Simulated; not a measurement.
# GeCs2F6, r2SCAN: a self-consistent calculation at fixed positions

Program: an electronic-structure code (development build), plane waves with its own PAW datasets. The cell is a known structure type with other elements put in, then strained and with its atoms displaced. It was generated, and needn't be a real material.

## Input

Lengths are in Å, energies in eV and positions fractional. Keys for the starting density, mixing and convergence are left out.

```yaml
crystal:
  lattice:
    - [-0.058491, 4.458972, 4.368157]
    - [4.400417, -0.002871, 4.312537]
    - [4.421657, 4.424592, -0.024111]
  atoms:
    - { symbol: Ge, position: [0.002869, 0.998831, 0.994764] }
    - { symbol: Cs, position: [0.245456, 0.23328, 0.27373] }
    - { symbol: Cs, position: [0.764251, 0.760782, 0.735762] }
    - { symbol: F, position: [0.796918, 0.156332, 0.220887] }
    - { symbol: F, position: [0.183457, 0.805406, 0.218498] }
    - { symbol: F, position: [0.218283, 0.796874, 0.809167] }
    - { symbol: F, position: [0.814057, 0.185307, 0.79096] }
    - { symbol: F, position: [0.214368, 0.207278, 0.774697] }
    - { symbol: F, position: [0.781797, 0.765771, 0.213539] }
kpoints:
  mp_grid: { grid: [4, 4, 4], shift: [0.0, 0.0, 0.0] }
magnetization:
  spin_polarized: false
scf:
  occupations: { method: gaussian, width: 0.1141 }
  lower_state_search: "off"
hamiltonian:
  pseudopotentials: { kind: paw }
  xc: r2scan
basis:
  ecutwfc: 500
```

## Result

- Free energy: -20542.4063 eV per cell, -2282.4896 eV per atom (its zero depends on the PAW datasets)
- Energy extrapolated to zero smearing: -20542.4063 eV per cell
- Valence electrons: 74
- k-points at the start of the run: 36
- Spin: not polarised

Electrons near each atom are the smooth valence density's integral over a sphere (radii in Å: Ge 1.40, Cs 1.40, F 0.96). The spheres may overlap, only waves up to 11 Å⁻¹ are summed, and the values aren't ionic charges.

| Atom | Electrons |
|---|---|
| Ge 1 | 15.57 |
| Cs 2 | 6.70 |
| Cs 3 | 6.70 |
| F 4 | 6.83 |
| F 5 | 6.79 |
| F 6 | 6.82 |
| F 7 | 6.81 |
| F 8 | 6.77 |
| F 9 | 6.73 |

Long-wave Fourier components of the smooth valence density, as the integral over the cell of the density times exp(-iG·r), in electrons:

| h k l | d, Å | Re | Im |
|---|---|---|---|
| 1 0 0 | 5.151 | 23.5 | -0.30 |
| 0 0 1 | 5.098 | 19.2 | 0.03 |
| 0 1 0 | 5.064 | 25.3 | 1.35 |
| 1 1 1 | 5.061 | 23.1 | 0.70 |
| 1 0 1 | 4.443 | 15.8 | -0.16 |
| 0 1 1 | 4.440 | 16.4 | 1.61 |
| 1 1 0 | 4.352 | 14.2 | 0.56 |
| 1 -1 0 | 3.154 | 11.0 | 0.46 |
| 1 0 -1 | 3.136 | 6.95 | -0.28 |
| 1 1 2 | 3.127 | 9.00 | 2.94 |
| 2 1 1 | 3.120 | 7.94 | -2.53 |
| 0 1 -1 | 3.098 | 6.88 | 1.67 |
| 1 2 1 | 3.080 | 10.0 | -2.74 |
| 1 -1 -1 | 2.694 | 7.69 | 0.14 |

This state isn't known to be the ground state.
